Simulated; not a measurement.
# Ru2B2N, PBEsol with spin-orbit coupling: a self-consistent calculation at fixed positions

Program: an electronic-structure code (development build), plane waves with its own PAW datasets. The cell is a known structure type with other elements put in, then strained and with its atoms displaced. It was generated, and needn't be a real material.

## Input

Lengths are in Å, energies in eV and positions fractional. Keys for the starting density, mixing and convergence are left out.

```yaml
crystal:
  lattice:
    - [-0.099861, 3.683279, -0.06472]
    - [3.447948, -0.099861, 0.008957]
    - [1.663642, 1.866863, -3.9688]
  atoms:
    - { symbol: Ru, position: [0.742567, 0.244145, 0.494857] }
    - { symbol: Ru, position: [0.282363, 0.73831, 0.512269] }
    - { symbol: B, position: [0.402438, 0.388662, 0.234202] }
    - { symbol: B, position: [0.606436, 0.649407, 0.74461] }
    - { symbol: "N", position: [0.949609, 0.944813, 0.027081] }
kpoints:
  mp_grid: { grid: [6, 6, 5], shift: [0.5, 0.0, 0.5] }
magnetization:
  noncollinear: true
  spin_orbit: true
scf:
  occupations: { method: fermi_dirac }
hamiltonian:
  pseudopotentials: { kind: paw_fr }
  xc: pbesol
basis:
  ecutwfc: 420
```

## Result

- Free energy: -12312.9698 eV per cell, -2462.5940 eV per atom (its zero depends on the PAW datasets)
- Energy extrapolated to zero smearing: -12312.9025 eV per cell
- Valence electrons: 43
- k-points at the start of the run: 90
- Spin: spinor wavefunctions, with every site's spin moment under 0.01 μB

Electrons near each atom are the smooth valence density's integral over a sphere (radii in Å: Ru 1.40, B 1.15, N 1.02). The spheres may overlap, only waves up to 11 Å⁻¹ are summed, and the values aren't ionic charges.

| Atom | Electrons |
|---|---|
| Ru 1 | 16.07 |
| Ru 2 | 16.07 |
| B 3 | 3.28 |
| B 4 | 3.66 |
| N 5 | 4.34 |

Long-wave Fourier components of the smooth valence density, as its integral over the cell times exp(-iG·r), in electrons:

| h k l | d, Å | Re | Im |
|---|---|---|---|
| 0 0 1 | 3.939 | -19.5 | -0.10 |
| 1 0 1 | 3.379 | 5.29 | 0.00 |
| 1 0 0 | 3.286 | -1.85 | 1.34 |
| 0 1 0 | 3.160 | 0.84 | 1.36 |
| 0 1 1 | 3.151 | 0.38 | 0.67 |
| 1 -1 0 | 2.587 | -11.4 | 2.33 |
| 1 1 1 | 2.446 | -11.1 | 1.80 |
| 1 -1 1 | 2.191 | 14.7 | -2.47 |
| 1 0 2 | 2.175 | 0.35 | 0.43 |
| 1 -1 -1 | 2.135 | 15.0 | -1.21 |
| 1 0 -1 | 2.101 | 3.71 | 0.93 |
| 1 1 2 | 2.099 | 13.9 | -0.10 |
| 0 1 -1 | 2.092 | 3.70 | 0.91 |
| 0 1 2 | 2.084 | 4.13 | -0.03 |

This state isn't known to be the ground state.
